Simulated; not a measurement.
# Cl2Y2O2, PBEsol: a self-consistent calculation at fixed positions

Program: an electronic-structure code (development build), plane waves with its own PAW datasets. The cell is a crystal's, with a point defect. It was generated, and needn't be a real material. It carries a charge of -1 e.

## Input

Lengths are in Å, energies in eV and positions fractional. Keys for the starting density, mixing and convergence are left out.

```yaml
crystal:
  lattice:
    - [4.025235, 0.005681, -0.05935]
    - [0.005681, 3.874478, 0.115051]
    - [-0.100316, 0.194463, 6.644901]
  atoms:
    - { symbol: Cl, position: [0.960935, 0.472991, 0.203205] }
    - { symbol: "Y", position: [0.477881, 0.927919, 0.832581] }
    - { symbol: O, position: [0.062228, 0.009272, 0.982868] }
    - { symbol: O, position: [0.478584, 0.485023, 0.017078] }
    - { symbol: Cl, position: [0.999897, 0.504023, 0.658841] }
    - { symbol: "Y", position: [0.528869, 0.972493, 0.334786] }
kpoints:
  mp_grid: { grid: [5, 5, 3], shift: [0.0, 0.5, 0.5] }
magnetization:
  spin_polarized: false
scf:
  occupations: { method: fermi_dirac }
  lower_state_search: "off"
hamiltonian:
  pseudopotentials: { kind: paw }
  xc: pbesol
total_charge: -1
basis:
  ecutwfc: 420
```

## Result

- Free energy: -10827.2074 eV per cell, -1804.5346 eV per atom (its zero depends on the PAW datasets)
- Energy extrapolated to zero smearing: -10827.1483 eV per cell
- Valence electrons: 49
- k-points at the start of the run: 38
- Spin: not polarised

Electrons near each atom are the smooth valence density's integral over a sphere (radii in Å: Cl 1.28, Y 1.40, O 0.95). The spheres may overlap, only waves up to 11 Å⁻¹ are summed, and the values aren't ionic charges.

| Atom | Electrons |
|---|---|
| Cl 1 | 6.31 |
| Y 2 | 9.41 |
| O 3 | 5.66 |
| O 4 | 5.65 |
| Cl 5 | 6.26 |
| Y 6 | 8.86 |

Long-wave Fourier components of the smooth valence density, as the integral over the cell of the density times exp(-iG·r), in electrons:

| h k l | d, Å | Re | Im |
|---|---|---|---|
| 0 0 1 | 6.634 | 9.95 | -0.59 |
| 1 0 0 | 4.024 | -4.54 | -1.27 |
| 0 1 0 | 3.869 | 3.44 | 2.69 |
| 1 0 -1 | 3.487 | -4.27 | -3.69 |
| 0 1 1 | 3.432 | -1.39 | 1.05 |
| 1 0 1 | 3.396 | 1.38 | -2.73 |
| 0 0 2 | 3.317 | -1.32 | 4.50 |
| 0 1 -1 | 3.260 | 2.95 | -1.34 |
| 1 1 0 | 2.795 | -6.90 | -4.81 |
| 1 -1 0 | 2.783 | -7.07 | 1.59 |
| 1 -1 -1 | 2.626 | 8.56 | -1.43 |
| 1 0 -2 | 2.598 | 0.28 | 7.00 |
| 1 1 1 | 2.596 | 10.2 | -1.83 |
| 0 1 2 | 2.595 | -3.23 | 11.2 |

This state isn't known to be the ground state.
